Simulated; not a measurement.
# TeClCd3S3, PBE: a self-consistent calculation at fixed positions

Program: an electronic-structure code (development build), plane waves with its own PAW datasets. The cell is a known structure type with other elements put in, at an estimated volume. It was generated, and needn't be a real material.

## Input

Lengths are in Å, energies in eV and positions fractional. Keys for the starting density, mixing and convergence are left out.

```yaml
crystal:
  lattice:
    - [3.93416, 2.271388, 3.706499]
    - [-3.93416, 2.271388, 3.706499]
    - [0.0, -4.542777, 3.706499]
  atoms:
    - { symbol: Te, position: [0.25, 0.25, 0.25] }
    - { symbol: Cl, position: [0.5691, 0.5691, 0.5691] }
    - { symbol: Cd, position: [0.7684, 0.1991, 0.7684] }
    - { symbol: Cd, position: [0.7684, 0.7684, 0.1991] }
    - { symbol: Cd, position: [0.1991, 0.7684, 0.7684] }
    - { symbol: S, position: [0.9734, 0.4641, 0.9734] }
    - { symbol: S, position: [0.9734, 0.9734, 0.4641] }
    - { symbol: S, position: [0.4641, 0.9734, 0.9734] }
kpoints:
  mp_grid: { grid: [3, 3, 3], shift: [0.5, 0.5, 0.5] }
magnetization:
  spin_polarized: false
scf:
  occupations: { method: gaussian, width: 0.2232 }
  lower_state_search: "off"
hamiltonian:
  pseudopotentials: { kind: paw }
  xc: pbe
basis:
  ecutwfc: 420
```

## Result

- Free energy: -35529.8157 eV per cell, -4441.2270 eV per atom (its zero depends on the PAW datasets)
- Energy extrapolated to zero smearing: -35529.7467 eV per cell
- Valence electrons: 101
- k-points at the start of the run: 6
- Spin: not polarised

Electrons near each atom are the smooth valence density's integral over a sphere (radii in Å: Te 1.40, Cl 1.28, Cd 1.40, S 1.32). The spheres may overlap, only waves up to 11 Å⁻¹ are summed, and the values aren't ionic charges.

| Atom | Electrons |
|---|---|
| Te 1 | 14.04 |
| Cl 2 | 6.25 |
| Cd 3 | 18.81 |
| Cd 4 | 18.81 |
| Cd 5 | 18.81 |
| S 6 | 5.39 |
| S 7 | 5.39 |
| S 8 | 5.39 |

Long-wave Fourier components of the smooth valence density, as its integral over the cell times exp(-iG·r), in electrons:

| h k l | d, Å | Re | Im |
|---|---|---|---|
| 0 0 1 | 5.810 | 9.12 | 7.81 |
| 1 0 0 | 5.810 | 9.12 | 7.81 |
| 0 1 0 | 5.810 | 9.12 | 7.81 |
| 1 0 1 | 4.308 | 3.53 | 4.73 |
| 1 1 0 | 4.308 | 3.53 | 4.73 |
| 0 1 1 | 4.308 | 3.53 | 4.73 |
| 0 1 -1 | 3.934 | -0.27 | 0.00 |
| 1 0 -1 | 3.934 | -0.27 | 0.00 |
| 1 -1 0 | 3.934 | -0.27 | 0.00 |
| 1 1 1 | 3.707 | -14.1 | 54.8 |
| 1 -1 1 | 3.258 | -10.9 | -48.8 |
| 1 1 -1 | 3.258 | -10.9 | -48.8 |
| 1 -1 -1 | 3.258 | -10.9 | 48.8 |
| 0 0 2 | 2.905 | -36.1 | -1.66 |

This state isn't known to be the ground state.
